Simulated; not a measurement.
# Ru4Lu2, a composed functional: a self-consistent calculation at fixed positions

Program: an electronic-structure code (development build), plane waves with its own PAW datasets. The cell is a known structure type with other elements put in, then strained and with its atoms displaced. It was generated, and needn't be a real material.

## Input

Lengths are in Å, energies in eV and positions fractional. Keys for the starting density, mixing and convergence are left out.

```yaml
crystal:
  lattice:
    - [0.131515, 3.702237, 3.654567]
    - [3.816258, 0.107835, 3.678247]
    - [3.789965, 3.699624, 0.134128]
  atoms:
    - { symbol: Ru, position: [0.604452, 0.619476, 0.633591] }
    - { symbol: Ru, position: [0.093188, 0.571117, 0.685361] }
    - { symbol: Ru, position: [0.678333, 0.649707, 0.120895] }
    - { symbol: Ru, position: [0.564245, 0.13431, 0.66413] }
    - { symbol: Lu, position: [0.97081, 0.047083, 0.029619] }
    - { symbol: Lu, position: [0.192127, 0.3044, 0.264713] }
kpoints:
  mp_grid: { grid: [3, 3, 3], shift: [0, 0, 0] }
magnetization:
  spin_polarized: false
scf:
  occupations: { method: fermi_dirac }
hamiltonian:
  pseudopotentials: { kind: paw }
  xc:
    exchange: pbe
    correlation: pbe
    exx: { coeff: 0.493, omega: 0.166 }
basis:
  ecutwfc: 420
```

## Result

The hybrid ran on the mesh above. Its free energy and density were then corrected to a 4×4×4 mesh, by adding the change that a PBE run showed between the two meshes.

- Free energy: -52992.8713 eV per cell, -8832.1452 eV per atom (its zero depends on the PAW datasets)
- Valence electrons: 114
- k-points at the start of the run: 14
- Spin: not polarised

Electrons near each atom are the smooth valence density's integral over a sphere (radii in Å: Ru 1.40, Lu 1.40). The spheres may overlap, only waves up to 11 Å⁻¹ are summed, and the values aren't ionic charges.

| Atom | Electrons |
|---|---|
| Ru 1 | 15.54 |
| Ru 2 | 15.85 |
| Ru 3 | 15.81 |
| Ru 4 | 15.61 |
| Lu 5 | 23.13 |
| Lu 6 | 23.11 |

Long-wave Fourier components of the smooth valence density, as the integral over the cell of the density times exp(-iG·r), in electrons:

| h k l | d, Å | Re | Im |
|---|---|---|---|
| 1 1 1 | 4.370 | 1.57 | 0.62 |
| 0 1 0 | 4.201 | -6.61 | -10.6 |
| 1 0 0 | 4.168 | 10.9 | 1.43 |
| 0 0 1 | 4.160 | 7.49 | -1.35 |
| 0 1 1 | 3.734 | 3.86 | -1.47 |
| 1 0 1 | 3.645 | 8.61 | -5.81 |
| 1 1 0 | 3.596 | -12.9 | -3.29 |
| 1 2 1 | 2.647 | 25.0 | -17.6 |
| 1 1 2 | 2.645 | 30.0 | -10.1 |
| 2 1 1 | 2.598 | 27.8 | -4.47 |
| 1 -1 0 | 2.573 | 26.2 | 14.1 |
| 1 0 -1 | 2.537 | 28.2 | 17.0 |
| 0 1 -1 | 2.523 | 28.2 | 0.46 |
| 1 2 2 | 2.290 | 8.31 | -35.6 |

This state isn't known to be the ground state.
